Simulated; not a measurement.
# MgCNi3, r2SCAN: a self-consistent calculation at fixed positions

Program: an electronic-structure code (development build), plane waves with its own PAW datasets. The cell is strained, with displaced atoms. It was generated, and needn't be a real material.

## Input

Lengths are in Å, energies in eV and positions fractional. Keys for the starting density, mixing and convergence are left out.

```yaml
crystal:
  lattice:
    - [3.810772, -0.122259, 0.024642]
    - [-0.122259, 3.711065, -0.08876]
    - [0.024642, -0.08876, 3.942166]
  atoms:
    - { symbol: Mg, position: [0.994182, 0.980672, 0.999901] }
    - { symbol: C, position: [0.504123, 0.458411, 0.482229] }
    - { symbol: Ni, position: [0.984316, 0.489748, 0.482139] }
    - { symbol: Ni, position: [0.520168, 0.002876, 0.512165] }
    - { symbol: Ni, position: [0.533105, 0.574698, 0.023049] }
kpoints:
  mp_grid: { grid: [5, 5, 5], shift: [0.0, 0.5, 0.5] }
magnetization:
  spin_polarized: false
scf:
  occupations: { method: fermi_dirac }
  lower_state_search: "off"
hamiltonian:
  pseudopotentials: { kind: paw }
  xc: r2scan
basis:
  ecutwfc: 500
```

## Result

- Free energy: -19713.6290 eV per cell, -3942.7258 eV per atom (its zero depends on the PAW datasets)
- Energy extrapolated to zero smearing: -19713.5809 eV per cell
- Valence electrons: 68
- k-points at the start of the run: 63
- Spin: not polarised

Electrons near each atom are the smooth valence density's integral over a sphere (radii in Å: Mg 1.40, C 1.06, Ni 1.38). The spheres may overlap, only waves up to 11 Å⁻¹ are summed, and the values aren't ionic charges.

| Atom | Electrons |
|---|---|
| Mg 1 | 9.28 |
| C 2 | 4.24 |
| Ni 3 | 18.25 |
| Ni 4 | 18.45 |
| Ni 5 | 18.09 |

Long-wave Fourier components of the smooth valence density, as its integral over the cell times exp(-iG·r), in electrons:

| h k l | d, Å | Re | Im |
|---|---|---|---|
| 0 0 1 | 3.939 | -10.1 | -3.08 |
| 1 0 0 | 3.804 | -9.61 | 6.89 |
| 0 1 0 | 3.702 | -8.19 | 5.75 |
| 0 1 -1 | 2.761 | -3.55 | 4.00 |
| 1 0 1 | 2.751 | -3.35 | -0.38 |
| 1 -1 0 | 2.743 | -4.61 | 3.13 |
| 1 0 -1 | 2.722 | -4.18 | 0.31 |
| 0 1 1 | 2.638 | -2.10 | 12.5 |
| 1 1 0 | 2.572 | -6.70 | -6.56 |
| 1 -1 1 | 2.296 | 39.1 | 0.70 |
| 1 -1 -1 | 2.209 | 37.7 | 3.36 |
| 1 1 -1 | 2.178 | 36.5 | -5.13 |
| 1 1 1 | 2.129 | 33.4 | -7.06 |
| 0 0 2 | 1.969 | 37.0 | -1.99 |

This state isn't known to be the ground state.
